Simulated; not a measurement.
# Y2Cl2O4H4, PBE: a self-consistent calculation at fixed positions

Program: an electronic-structure code (development build), plane waves with its own PAW datasets. The cell is a known structure type with other elements put in, then strained and with its atoms displaced. It was generated, and needn't be a real material.

## Input

Lengths are in Å, energies in eV and positions fractional. Keys for the starting density, mixing and convergence are left out.

```yaml
crystal:
  lattice:
    - [6.422442, -0.030619, 0.078057]
    - [-0.017709, 3.694657, -0.030644]
    - [-1.830511, -0.04486, 6.736556]
  atoms:
    - { symbol: "Y", position: [0.286836, 0.251665, 0.117174] }
    - { symbol: "Y", position: [0.715498, 0.744589, 0.885158] }
    - { symbol: Cl, position: [0.229032, 0.750306, 0.42725] }
    - { symbol: Cl, position: [0.772693, 0.243685, 0.574241] }
    - { symbol: O, position: [0.105714, 0.749772, 0.909707] }
    - { symbol: O, position: [0.896263, 0.260205, 0.091427] }
    - { symbol: H, position: [0.123273, 0.75317, 0.767626] }
    - { symbol: H, position: [0.87122, 0.253113, 0.231074] }
    - { symbol: O, position: [0.553075, 0.741824, 0.160854] }
    - { symbol: O, position: [0.453805, 0.247595, 0.842863] }
    - { symbol: H, position: [0.658177, 0.754929, 0.299713] }
    - { symbol: H, position: [0.345964, 0.249745, 0.701082] }
kpoints:
  mp_grid: { grid: [3, 5, 3], shift: [0.5, 0.5, 0.0] }
magnetization:
  spin_polarized: false
scf:
  occupations: { method: fermi_dirac }
  lower_state_search: "off"
hamiltonian:
  pseudopotentials: { kind: paw }
  xc: pbe
basis:
  ecutwfc: 420
```

## Result

- Free energy: -12204.1549 eV per cell, -1017.0129 eV per atom (its zero depends on the PAW datasets)
- Energy extrapolated to zero smearing: -12204.1549 eV per cell
- Valence electrons: 64
- k-points at the start of the run: 23
- Spin: not polarised

Electrons near each atom are the smooth valence density's integral over a sphere (radii in Å: Y 1.40, Cl 1.28, O 0.95, H 0.66). The spheres may overlap, only waves up to 11 Å⁻¹ are summed, and the values aren't ionic charges.

| Atom | Electrons |
|---|---|
| Y 1 | 8.68 |
| Y 2 | 8.69 |
| Cl 3 | 6.21 |
| Cl 4 | 6.21 |
| O 5 | 5.79 |
| O 6 | 5.79 |
| H 7 | 0.91 |
| H 8 | 0.90 |
| O 9 | 5.79 |
| O 10 | 5.77 |
| H 11 | 0.89 |
| H 12 | 0.84 |

Long-wave Fourier components of the smooth valence density, as its integral over the cell times exp(-iG·r), in electrons:

| h k l | d, Å | Re | Im |
|---|---|---|---|
| 0 0 1 | 6.758 | 18.0 | -0.15 |
| 1 0 0 | 6.218 | -3.79 | 0.24 |
| 1 0 -1 | 5.282 | 4.72 | 0.07 |
| 1 0 1 | 4.093 | -6.81 | 0.21 |
| 0 1 0 | 3.694 | -0.59 | 0.01 |
| 0 0 2 | 3.379 | 4.43 | 0.00 |
| 1 0 -2 | 3.341 | 4.06 | 0.04 |
| 0 1 -1 | 3.264 | 0.44 | -0.47 |
| 0 1 1 | 3.220 | -1.80 | 0.38 |
| 1 -1 0 | 3.195 | 0.43 | -0.37 |
| 1 1 0 | 3.157 | -0.47 | -0.17 |
| 2 0 -1 | 3.139 | 2.63 | -0.26 |
| 2 0 0 | 3.109 | -7.37 | -0.13 |
| 1 1 -1 | 3.029 | -0.05 | -0.41 |

This state isn't known to be the ground state.
